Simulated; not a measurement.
# Ag2Lu2Se4, BLYP: a self-consistent calculation at fixed positions

Program: an electronic-structure code (development build), plane waves with its own PAW datasets. The cell is a known structure type with other elements put in, then strained and with its atoms displaced. It was generated, and needn't be a real material.

## Input

Lengths are in Å, energies in eV and positions fractional. Keys for the starting density, mixing and convergence are left out.

```yaml
crystal:
  lattice:
    - [-0.08703, 6.073785, -0.244328]
    - [5.53799, -0.08703, 0.084171]
    - [2.632736, 3.26259, -6.093486]
  atoms:
    - { symbol: Ag, position: [0.029592, 0.047979, 0.95055] }
    - { symbol: Ag, position: [0.77279, 0.259836, 0.471194] }
    - { symbol: Lu, position: [0.496916, 0.507909, 0.9579] }
    - { symbol: Lu, position: [0.256474, 0.748755, 0.461867] }
    - { symbol: Se, position: [0.215205, 0.207156, 0.571644] }
    - { symbol: Se, position: [0.968584, 0.457146, 0.080352] }
    - { symbol: Se, position: [0.741278, 0.750383, 0.499452] }
    - { symbol: Se, position: [0.507277, 0.988019, 0.9898] }
kpoints:
  mp_grid: { grid: [4, 4, 3], shift: [0.0, 0.0, 0.5] }
magnetization:
  spin_polarized: false
scf:
  occupations: { method: gaussian, width: 0.271 }
  lower_state_search: "off"
hamiltonian:
  pseudopotentials: { kind: paw }
  xc: blyp
basis:
  ecutwfc: 420
```

## Result

- Free energy: -66650.7987 eV per cell, -8331.3498 eV per atom (its zero depends on the PAW datasets)
- Energy extrapolated to zero smearing: -66650.7976 eV per cell
- Valence electrons: 152
- k-points at the start of the run: 26
- Spin: not polarised

Electrons near each atom are the smooth valence density's integral over a sphere (radii in Å: Ag 1.40, Lu 1.40, Se 1.40). The spheres may overlap, only waves up to 11 Å⁻¹ are summed, and the values aren't ionic charges.

| Atom | Electrons |
|---|---|
| Ag 1 | 18.13 |
| Ag 2 | 18.10 |
| Lu 3 | 22.74 |
| Lu 4 | 22.67 |
| Se 5 | 15.25 |
| Se 6 | 15.17 |
| Se 7 | 15.10 |
| Se 8 | 15.14 |

Long-wave Fourier components of the smooth valence density, as its integral over the cell times exp(-iG·r), in electrons:

| h k l | d, Å | Re | Im |
|---|---|---|---|
| 0 0 1 | 5.996 | -1.04 | 2.84 |
| 1 0 1 | 5.598 | -4.54 | -4.35 |
| 1 0 0 | 5.231 | -1.77 | -4.92 |
| 0 1 0 | 5.081 | -2.64 | -0.99 |
| 0 1 1 | 4.971 | 1.55 | -3.76 |
| 1 -1 0 | 4.143 | 0.04 | 7.95 |
| 1 1 1 | 4.029 | -0.29 | -1.23 |
| 1 -1 1 | 3.542 | 17.7 | 29.3 |
| 1 0 2 | 3.473 | -10.2 | -13.9 |
| 1 1 2 | 3.400 | 15.3 | 29.0 |
| 1 1 0 | 3.291 | 17.3 | -21.8 |
| 1 -1 -1 | 3.289 | 16.9 | -22.6 |
| 0 1 -1 | 3.286 | -11.3 | -17.3 |
| 1 0 -1 | 3.214 | -14.0 | 8.68 |

This state isn't known to be the ground state.
